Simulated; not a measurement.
# PCuHf, PBE +U with spin-orbit coupling: a self-consistent calculation at fixed positions

Program: an electronic-structure code (development build), plane waves with its own PAW datasets. The cell is strained, with displaced atoms. It was generated, and needn't be a real material.

## Input

Lengths are in Å, energies in eV and positions fractional. Keys for the starting density, mixing and convergence are left out.

```yaml
crystal:
  lattice:
    - [1.89552, 3.286518, -0.002912]
    - [-1.898927, 3.288485, -0.003657]
    - [0.001207, -0.00615, 6.159223]
  atoms:
    - { symbol: P, position: [0.278015, 0.344123, 0.195651] }
    - { symbol: Cu, position: [0.355654, 0.360642, 0.649985] }
    - { symbol: Hf, position: [0.12461, 0.945665, 0.0009] }
kpoints:
  mp_grid: { grid: [6, 6, 3], shift: [0.0, 0.0, 0.0] }
magnetization:
  noncollinear: true
  spin_orbit: true
scf:
  occupations: { method: fermi_dirac }
hamiltonian:
  pseudopotentials: { kind: paw_fr }
  xc: pbe
  hubbard:
    projectors: all-electron-ortho-atomic
    sites: [{ species: Hf, l: d, u_eff: 4.81 }]
basis:
  ecutwfc: 420
```

## Result

- Free energy: -23115.2063 eV per cell, -7705.0688 eV per atom (its zero depends on the PAW datasets)
- Energy extrapolated to zero smearing: -23115.1942 eV per cell
- Valence electrons: 50
- k-points at the start of the run: 56
- Spin: spinor wavefunctions, with every site's spin moment under 0.01 μB

Electrons near each atom are the smooth valence density's integral over a sphere (radii in Å: P 1.39, Cu 1.40, Hf 1.40). The spheres may overlap, only waves up to 11 Å⁻¹ are summed, and the values aren't ionic charges.

| Atom | Electrons |
|---|---|
| P 1 | 4.94 |
| Cu 2 | 18.14 |
| Hf 3 | 23.99 |

Eigenvalues of the Hubbard occupation matrices (spin and orbital together):

- Hf 3 5d: 0.14 0.14 0.17 0.17 0.21 0.21 0.32 0.32 0.51 0.51

Long-wave Fourier components of the smooth valence density, as its integral over the cell times exp(-iG·r), in electrons:

| h k l | d, Å | Re | Im |
|---|---|---|---|
| 0 0 1 | 6.159 | 14.0 | 10.4 |
| 0 1 0 | 3.288 | 6.19 | -7.37 |
| 1 1 0 | 3.288 | 11.6 | 8.54 |
| 1 0 0 | 3.285 | 3.30 | -27.1 |
| 0 0 2 | 3.080 | 11.5 | -15.5 |
| 1 1 -1 | 2.903 | 26.9 | -13.6 |
| 0 1 -1 | 2.902 | 13.3 | 18.3 |
| 1 0 -1 | 2.899 | 9.69 | 0.87 |
| 0 1 1 | 2.899 | 28.5 | 4.84 |
| 1 1 1 | 2.898 | 6.18 | -16.3 |
| 1 0 1 | 2.898 | 24.6 | -13.0 |
| 1 1 -2 | 2.250 | 1.90 | -12.7 |
| 0 1 -2 | 2.249 | 25.2 | 0.29 |
| 1 0 -2 | 2.247 | 22.3 | -13.5 |

This state isn't known to be the ground state.
